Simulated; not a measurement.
# Ba2O6NaOs, a composed functional: a self-consistent calculation at fixed positions

Program: an electronic-structure code (development build), plane waves with its own PAW datasets. The cell is strained, with displaced atoms. It was generated, and needn't be a real material.

## Input

Lengths are in Å, energies in eV and positions fractional. Keys for the starting density, mixing and convergence are left out.

```yaml
crystal:
  lattice:
    - [0.058086, 4.193444, 4.163202]
    - [4.226055, 0.017923, 4.203365]
    - [4.245946, 4.253498, -0.001968]
  atoms:
    - { symbol: Ba, position: [0.260792, 0.242781, 0.245315] }
    - { symbol: Ba, position: [0.738988, 0.757153, 0.749525] }
    - { symbol: O, position: [0.759105, 0.243031, 0.235353] }
    - { symbol: O, position: [0.224117, 0.772522, 0.220831] }
    - { symbol: O, position: [0.229225, 0.75283, 0.773414] }
    - { symbol: O, position: [0.783083, 0.214989, 0.782897] }
    - { symbol: O, position: [0.226147, 0.22854, 0.758406] }
    - { symbol: O, position: [0.780911, 0.773929, 0.233148] }
    - { symbol: Na, position: [0.503125, 0.487241, 0.493894] }
    - { symbol: Os, position: [0.998165, 0.01429, 0.990859] }
kpoints:
  mp_grid: { grid: [4, 4, 4], shift: [0.0, 0.5, 0.0] }
magnetization:
  spin_polarized: false
scf:
  occupations: { method: gaussian, width: 0.0195 }
  lower_state_search: "off"
hamiltonian:
  pseudopotentials: { kind: paw }
  xc: { exchange: { rpw86: 0.47, pbe: 0.53 }, correlation: lyp }
basis:
  ecutwfc: 420
```

## Result

- Free energy: -28270.8205 eV per cell, -2827.0821 eV per atom (its zero depends on the PAW datasets)
- Energy extrapolated to zero smearing: -28270.8198 eV per cell
- Valence electrons: 81
- k-points at the start of the run: 32
- Spin: not polarised

Electrons near each atom are the smooth valence density's integral over a sphere (radii in Å: Ba 1.40, O 0.95, Na 1.40, Os 1.40). The spheres may overlap, only waves up to 11 Å⁻¹ are summed, and the values aren't ionic charges.

| Atom | Electrons |
|---|---|
| Ba 1 | 7.33 |
| Ba 2 | 7.33 |
| O 3 | 5.65 |
| O 4 | 5.68 |
| O 5 | 5.63 |
| O 6 | 5.77 |
| O 7 | 5.73 |
| O 8 | 5.68 |
| Na 9 | 8.64 |
| Os 10 | 15.93 |

Long-wave Fourier components of the smooth valence density, as the integral over the cell of the density times exp(-iG·r), in electrons:

| h k l | d, Å | Re | Im |
|---|---|---|---|
| 0 0 1 | 4.883 | 8.88 | 0.28 |
| 1 1 1 | 4.880 | 9.94 | -1.01 |
| 0 1 0 | 4.853 | 8.79 | -1.53 |
| 1 0 0 | 4.791 | 8.40 | 0.20 |
| 1 0 1 | 4.214 | 19.3 | 1.21 |
| 0 1 1 | 4.206 | 18.4 | 0.98 |
| 1 1 0 | 4.184 | 18.9 | 0.56 |
| 1 1 2 | 3.005 | 13.9 | 1.77 |
| 0 1 -1 | 2.984 | 13.9 | -0.87 |
| 1 2 1 | 2.980 | 13.6 | 0.52 |
| 2 1 1 | 2.954 | 14.3 | 1.45 |
| 1 0 -1 | 2.953 | 13.4 | -1.12 |
| 1 -1 0 | 2.950 | 13.5 | 0.39 |
| 1 0 2 | 2.557 | -2.00 | 0.78 |

This state isn't known to be the ground state.
